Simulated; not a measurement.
# AgBr, PBE: a self-consistent calculation at fixed positions

Program: an electronic-structure code (development build), plane waves with its own PAW datasets. The cell is a known structure type with other elements put in, at an estimated volume. It was generated, and needn't be a real material.

## Input

Lengths are in Å, energies in eV and positions fractional. Keys for the starting density, mixing and convergence are left out.

```yaml
crystal:
  lattice:
    - [3.813368, 0.0, 0.0]
    - [0.0, 3.813368, 0.0]
    - [0.0, 0.0, 3.813368]
  atoms:
    - { symbol: Ag, position: [0.0, 0.0, 0.0] }
    - { symbol: Br, position: [0.5, 0.5, 0.5] }
kpoints:
  mp_grid: { grid: [5, 5, 5], shift: [0.5, 0.5, 0.5] }
magnetization:
  spin_polarized: false
scf:
  occupations: { method: fermi_dirac }
  lower_state_search: "off"
hamiltonian:
  pseudopotentials: { kind: paw }
  xc: pbe
basis:
  ecutwfc: 420
```

## Result

- Free energy: -10373.8467 eV per cell, -5186.9234 eV per atom (its zero depends on the PAW datasets)
- Energy extrapolated to zero smearing: -10373.8466 eV per cell
- Valence electrons: 26
- k-points at the start of the run: 10
- Spin: not polarised

Electrons near each atom are the smooth valence density's integral over a sphere (radii in Å: Ag 1.40, Br 1.40). The spheres may overlap, only waves up to 11 Å⁻¹ are summed, and the values aren't ionic charges.

| Atom | Electrons |
|---|---|
| Ag 1 | 17.68 |
| Br 2 | 5.96 |

Long-wave Fourier components of the smooth valence density, as its integral over the cell times exp(-iG·r), in electrons:

| h k l | d, Å | Re | Im |
|---|---|---|---|
| 0 0 1 | 3.813 | 10.4 | 0.00 |
| 0 1 0 | 3.813 | 10.4 | 0.00 |
| 1 0 0 | 3.813 | 10.4 | 0.00 |
| 0 1 1 | 2.696 | 13.9 | 0.00 |
| 0 1 -1 | 2.696 | 13.9 | 0.00 |
| 1 0 1 | 2.696 | 13.9 | 0.00 |
| 1 0 -1 | 2.696 | 13.9 | 0.00 |
| 1 1 0 | 2.696 | 13.9 | 0.00 |
| 1 -1 0 | 2.696 | 13.9 | 0.00 |
| 1 1 1 | 2.202 | 8.41 | 0.00 |
| 1 1 -1 | 2.202 | 8.41 | 0.00 |
| 1 -1 1 | 2.202 | 8.41 | 0.00 |
| 1 -1 -1 | 2.202 | 8.41 | 0.00 |
| 0 0 2 | 1.907 | 8.48 | 0.00 |

This state isn't known to be the ground state.
